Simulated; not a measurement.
# Sr2Co2O6, r2SCAN: a self-consistent calculation at fixed positions

Program: an electronic-structure code (development build), plane waves with its own PAW datasets. The cell matches entry 1551939 of the Crystallography Open Database, at 0.973 times its volume per atom.

## Input

Lengths are in Å, energies in eV and positions fractional. Keys for the starting density, mixing and convergence are left out.

```yaml
crystal:
  lattice:
    - [3.79450075, 0.0, 0.0]
    - [0.0, 7.5890015, 0.0]
    - [0.0, 0.0, 3.79450075]
  atoms:
    - { symbol: Sr, position: [0.0, 0.0, 0.0] }
    - { symbol: Sr, position: [0.0, 0.5, 0.0] }
    - { symbol: Co, position: [0.5, 0.25, 0.5] }
    - { symbol: Co, position: [0.5, 0.75, 0.5] }
    - { symbol: O, position: [0.5, 0.25, 0.0] }
    - { symbol: O, position: [0.5, 0.75, 0.0] }
    - { symbol: O, position: [0.0, 0.25, 0.5] }
    - { symbol: O, position: [0.0, 0.75, 0.5] }
    - { symbol: O, position: [0.5, 0.0, 0.5] }
    - { symbol: O, position: [0.5, 0.5, 0.5] }
kpoints:
  mp_grid: { grid: [5, 3, 5], shift: [0.0, 0.5, 0.0] }
magnetization:
  spin_polarized: true
scf:
  occupations: { method: fermi_dirac, width: 0.1189 }
hamiltonian:
  pseudopotentials: { kind: paw }
  xc: r2scan
basis:
  ecutwfc: 500
```

## Result

- Free energy: -20788.7857 eV per cell, -2078.8786 eV per atom (its zero depends on the PAW datasets)
- Energy extrapolated to zero smearing: -20788.6495 eV per cell
- Valence electrons: 90
- k-points at the start of the run: 38 (the crystal's symmetry wasn't imposed)
- Spin: collinear
- Total spin moment of the cell: about 4.9 μB

Electrons near each atom are the smooth valence density's integral over a sphere (radii in Å: Sr 1.40, Co 1.39, O 0.95). The spheres may overlap, only waves up to 11 Å⁻¹ are summed, and the values aren't ionic charges. The spin moments are the program's own, from other spheres that don't overlap.

| Atom | Electrons | Spin moment, μB |
|---|---|---|
| Sr 1 | 8.11 | 0.01 |
| Sr 2 | 8.11 | 0.01 |
| Co 3 | 17.80 | 1.97 |
| Co 4 | 17.80 | 1.97 |
| O 5 | 5.70 | 0.11 |
| O 6 | 5.70 | 0.11 |
| O 7 | 5.70 | 0.11 |
| O 8 | 5.70 | 0.11 |
| O 9 | 5.70 | 0.12 |
| O 10 | 5.70 | 0.12 |

Long-wave Fourier components of the smooth valence density, as its integral over the cell times exp(-iG·r), in electrons:

| h k l | d, Å | Re | Im |
|---|---|---|---|
| 0 0 1 | 3.795 | -25.5 | 0.00 |
| 0 2 0 | 3.795 | -25.5 | 0.00 |
| 1 0 0 | 3.795 | -25.5 | 0.00 |
| 0 2 1 | 2.683 | 22.9 | 0.00 |
| 0 2 -1 | 2.683 | 22.9 | 0.00 |
| 1 0 1 | 2.683 | 22.9 | 0.00 |
| 1 0 -1 | 2.683 | 22.9 | 0.00 |
| 1 2 0 | 2.683 | 22.9 | 0.00 |
| 1 -2 0 | 2.683 | 22.9 | 0.00 |
| 1 2 1 | 2.191 | 5.73 | 0.00 |
| 1 2 -1 | 2.191 | 5.73 | 0.00 |
| 1 -2 1 | 2.191 | 5.73 | 0.00 |
| 1 -2 -1 | 2.191 | 5.73 | 0.00 |
| 0 0 2 | 1.897 | 38.8 | 0.00 |

This state isn't known to be the ground state.
